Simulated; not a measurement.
# Fe2Pt6La2, a composed functional: a self-consistent calculation at fixed positions

Program: an electronic-structure code (development build), plane waves with its own PAW datasets. The cell is disordered. It was generated, and needn't be a real material.

## Input

Lengths are in Å, energies in eV and positions fractional. Keys for the starting density, mixing and convergence are left out.

```yaml
crystal:
  lattice:
    - [6.110758, 1.14916, -0.918947]
    - [0.933, 4.639712, -0.176965]
    - [-0.878368, -0.009847, 6.304262]
  atoms:
    - { symbol: Fe, position: [0.520201, 0.853794, 0.443064] }
    - { symbol: Fe, position: [0.558448, 0.53612, 0.152155] }
    - { symbol: Pt, position: [0.90454, 0.640414, 0.681789] }
    - { symbol: Pt, position: [0.388605, 0.390062, 0.776433] }
    - { symbol: Pt, position: [0.648058, 0.325366, 0.546379] }
    - { symbol: Pt, position: [0.054286, 0.509855, 0.374143] }
    - { symbol: Pt, position: [0.847239, 0.486432, 0.991308] }
    - { symbol: Pt, position: [0.336053, 0.252768, 0.172037] }
    - { symbol: La, position: [0.081784, 0.87868, 0.079138] }
    - { symbol: La, position: [0.14162, 0.999504, 0.618233] }
kpoints:
  mp_grid: { grid: [3, 4, 3], shift: [0.5, 0.5, 0.5] }
magnetization:
  spin_polarized: false
scf:
  occupations: { method: gaussian, width: 0.2569 }
  lower_state_search: "off"
hamiltonian:
  pseudopotentials: { kind: paw }
  xc:
    exchange: { pbe: { weight: 1.0, kappa: 0.467, mu: 0.2219 } }
    correlation: pbesol
basis:
  ecutwfc: 420
```

## Result

- Free energy: -96599.1734 eV per cell, -9659.9173 eV per atom (its zero depends on the PAW datasets)
- Energy extrapolated to zero smearing: -96598.9816 eV per cell
- Valence electrons: 162
- k-points at the start of the run: 18
- Spin: not polarised

Electrons near each atom are the smooth valence density's integral over a sphere (radii in Å: Fe 1.40, Pt 1.40, La 1.40). The spheres may overlap, only waves up to 11 Å⁻¹ are summed, and the values aren't ionic charges.

| Atom | Electrons |
|---|---|
| Fe 1 | 16.26 |
| Fe 2 | 16.31 |
| Pt 3 | 17.79 |
| Pt 4 | 17.29 |
| Pt 5 | 17.34 |
| Pt 6 | 17.67 |
| Pt 7 | 17.62 |
| Pt 8 | 17.47 |
| La 9 | 8.75 |
| La 10 | 8.69 |

Long-wave Fourier components of the smooth valence density, as its integral over the cell times exp(-iG·r), in electrons:

| h k l | d, Å | Re | Im |
|---|---|---|---|
| 0 0 1 | 6.106 | -11.1 | -5.20 |
| 1 0 0 | 5.599 | -8.59 | 2.22 |
| 1 0 -1 | 4.844 | 14.2 | -14.7 |
| 0 1 0 | 4.384 | -47.9 | -6.48 |
| 1 1 0 | 4.323 | -16.7 | 0.21 |
| 1 1 -1 | 3.848 | 18.5 | -11.0 |
| 1 0 1 | 3.656 | -5.00 | 5.63 |
| 0 1 1 | 3.638 | -12.0 | -7.59 |
| 0 1 -1 | 3.489 | -10.6 | -5.79 |
| 1 1 1 | 3.277 | -4.73 | 2.05 |
| 1 0 -2 | 3.057 | -1.64 | 16.0 |
| 0 0 2 | 3.053 | 3.74 | -18.8 |
| 1 -1 0 | 2.957 | 6.19 | -29.2 |
| 2 1 -1 | 2.927 | -13.3 | -10.2 |

This state isn't known to be the ground state.
